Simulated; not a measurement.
# RuZrBr6, r2SCAN: a self-consistent calculation at fixed positions

Program: an electronic-structure code (development build), plane waves with its own PAW datasets. The cell is a slab in vacuum. It was generated, and needn't be a real material.

## Input

Lengths are in Å, energies in eV and positions fractional. Keys for the starting density, mixing and convergence are left out.

```yaml
crystal:
  lattice:
    - [10.908653, 0.0, 0.0]
    - [-0.07485, -7.620483, 0.0]
    - [0.0, 0.0, 15.858628]
  atoms:
    - { symbol: Ru, position: [0.124004, 0.874942, 0.051325] }
    - { symbol: Zr, position: [0.628135, 0.914287, 0.067185] }
    - { symbol: Br, position: [0.373066, 0.889844, 0.049121] }
    - { symbol: Br, position: [0.12153, 0.134628, 0.188035] }
    - { symbol: Br, position: [0.870348, 0.869887, 0.055783] }
    - { symbol: Br, position: [0.623542, 0.138871, 0.178802] }
    - { symbol: Br, position: [0.631326, 0.636978, 0.177922] }
    - { symbol: Br, position: [0.111775, 0.630231, 0.171317] }
kpoints:
  mp_grid: { grid: [2, 3, 1], shift: [0.0, 0.0, 0.0] }
magnetization:
  spin_polarized: false
scf:
  occupations: { method: fermi_dirac }
  lower_state_search: "off"
hamiltonian:
  pseudopotentials: { kind: paw }
  xc: r2scan
basis:
  ecutwfc: 500
```

## Result

- Free energy: -26844.0671 eV per cell, -3355.5084 eV per atom (its zero depends on the PAW datasets)
- Energy extrapolated to zero smearing: -26843.9736 eV per cell
- Valence electrons: 70
- k-points at the start of the run: 4
- Spin: not polarised

Electrons near each atom are the smooth valence density's integral over a sphere (radii in Å: Ru 1.40, Zr 1.40, Br 1.40). The spheres may overlap, only waves up to 11 Å⁻¹ are summed, and the values aren't ionic charges.

| Atom | Electrons |
|---|---|
| Ru 1 | 14.51 |
| Zr 2 | 9.73 |
| Br 3 | 6.05 |
| Br 4 | 5.90 |
| Br 5 | 6.06 |
| Br 6 | 6.07 |
| Br 7 | 5.99 |
| Br 8 | 5.94 |

Long-wave Fourier components of the smooth valence density, as its integral over the cell times exp(-iG·r), in electrons:

| h k l | d, Å | Re | Im |
|---|---|---|---|
| 0 0 1 | 15.859 | 49.7 | -39.0 |
| 1 0 0 | 10.908 | 4.02 | -2.35 |
| 1 0 1 | 8.987 | 3.96 | -3.92 |
| 1 0 -1 | 8.987 | 3.10 | -1.55 |
| 0 0 2 | 7.929 | 12.5 | -43.7 |
| 0 1 0 | 7.620 | 27.6 | 23.7 |
| 0 1 1 | 6.869 | 32.4 | 12.6 |
| 0 1 -1 | 6.869 | 17.1 | 31.7 |
| 1 0 2 | 6.414 | 2.99 | -5.18 |
| 1 0 -2 | 6.414 | 2.65 | -2.10 |
| 1 -1 0 | 6.276 | -1.82 | -5.74 |
| 1 1 0 | 6.218 | 3.14 | 2.43 |
| 1 -1 1 | 5.836 | -3.45 | -5.28 |
| 1 -1 -1 | 5.836 | -1.11 | -5.73 |

This state isn't known to be the ground state.
